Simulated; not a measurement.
# B2N3Ag3Ni2, PBE +U: a self-consistent calculation at fixed positions

Program: an electronic-structure code (development build), plane waves with its own PAW datasets. The cell is a known structure type with other elements put in, at an estimated volume. It was generated, and needn't be a real material.

## Input

Lengths are in Å, energies in eV and positions fractional. Keys for the starting density, mixing and convergence are left out.

```yaml
crystal:
  lattice:
    - [0.0, 3.274143, 0.0]
    - [3.274143, 0.0, 0.0]
    - [1.637071, 1.637071, -9.270659]
  atoms:
    - { symbol: B, position: [0.19767, 0.19767, 0.60466] }
    - { symbol: B, position: [0.80233, 0.80233, 0.39534] }
    - { symbol: "N", position: [0.11431, 0.11431, 0.77138] }
    - { symbol: "N", position: [0.88569, 0.88569, 0.22862] }
    - { symbol: Ag, position: [0.37306, 0.37306, 0.25388] }
    - { symbol: Ag, position: [0.62694, 0.62694, 0.74612] }
    - { symbol: "N", position: [0.5, 0.5, 0.0] }
    - { symbol: Ag, position: [0.0, 0.0, 0.0] }
    - { symbol: Ni, position: [0.25, 0.75, 0.5] }
    - { symbol: Ni, position: [0.75, 0.25, 0.5] }
kpoints:
  mp_grid: { grid: [6, 6, 2], shift: [0.5, 0.5, 0.5] }
magnetization:
  spin_polarized: true
scf:
  occupations: { method: fermi_dirac }
hamiltonian:
  pseudopotentials: { kind: paw }
  xc: pbe
  hubbard:
    projectors: all-electron-ortho-atomic
    sites: [{ species: Ni, l: d, u_eff: 1.17 }]
    double_counting: amf
basis:
  ecutwfc: 420
```

## Result

- Free energy: -35906.8745 eV per cell, -3590.6874 eV per atom (its zero depends on the PAW datasets)
- Energy extrapolated to zero smearing: -35906.8049 eV per cell
- Valence electrons: 114
- k-points at the start of the run: 21
- Spin: collinear, with every site's spin moment under 0.01 μB

Electrons near each atom are the smooth valence density's integral over a sphere (radii in Å: B 1.15, N 1.02, Ag 1.40, Ni 1.38). The spheres may overlap, only waves up to 11 Å⁻¹ are summed, and the values aren't ionic charges.

| Atom | Electrons |
|---|---|
| B 1 | 3.80 |
| B 2 | 3.80 |
| N 3 | 4.87 |
| N 4 | 4.87 |
| Ag 5 | 18.18 |
| Ag 6 | 18.18 |
| N 7 | 4.54 |
| Ag 8 | 18.26 |
| Ni 9 | 19.02 |
| Ni 10 | 19.02 |

Long-wave Fourier components of the smooth valence density, as its integral over the cell times exp(-iG·r), in electrons:

| h k l | d, Å | Re | Im |
|---|---|---|---|
| 0 0 1 | 9.271 | -15.8 | 0.00 |
| 0 0 2 | 4.635 | 13.1 | 0.00 |
| 0 1 0 | 3.224 | -2.52 | 0.00 |
| 0 1 1 | 3.224 | -2.52 | 0.00 |
| 1 0 0 | 3.224 | -2.52 | 0.00 |
| 1 0 1 | 3.224 | -2.52 | 0.00 |
| 0 0 3 | 3.090 | -11.1 | 0.00 |
| 0 1 2 | 2.893 | 21.2 | 0.00 |
| 0 1 -1 | 2.893 | 21.3 | 0.00 |
| 1 0 2 | 2.893 | 21.2 | 0.00 |
| 1 0 -1 | 2.893 | 21.3 | 0.00 |
| 0 1 3 | 2.454 | 18.9 | 0.00 |
| 0 1 -2 | 2.454 | 18.9 | 0.00 |
| 1 0 3 | 2.454 | 18.9 | 0.00 |

This state isn't known to be the ground state.
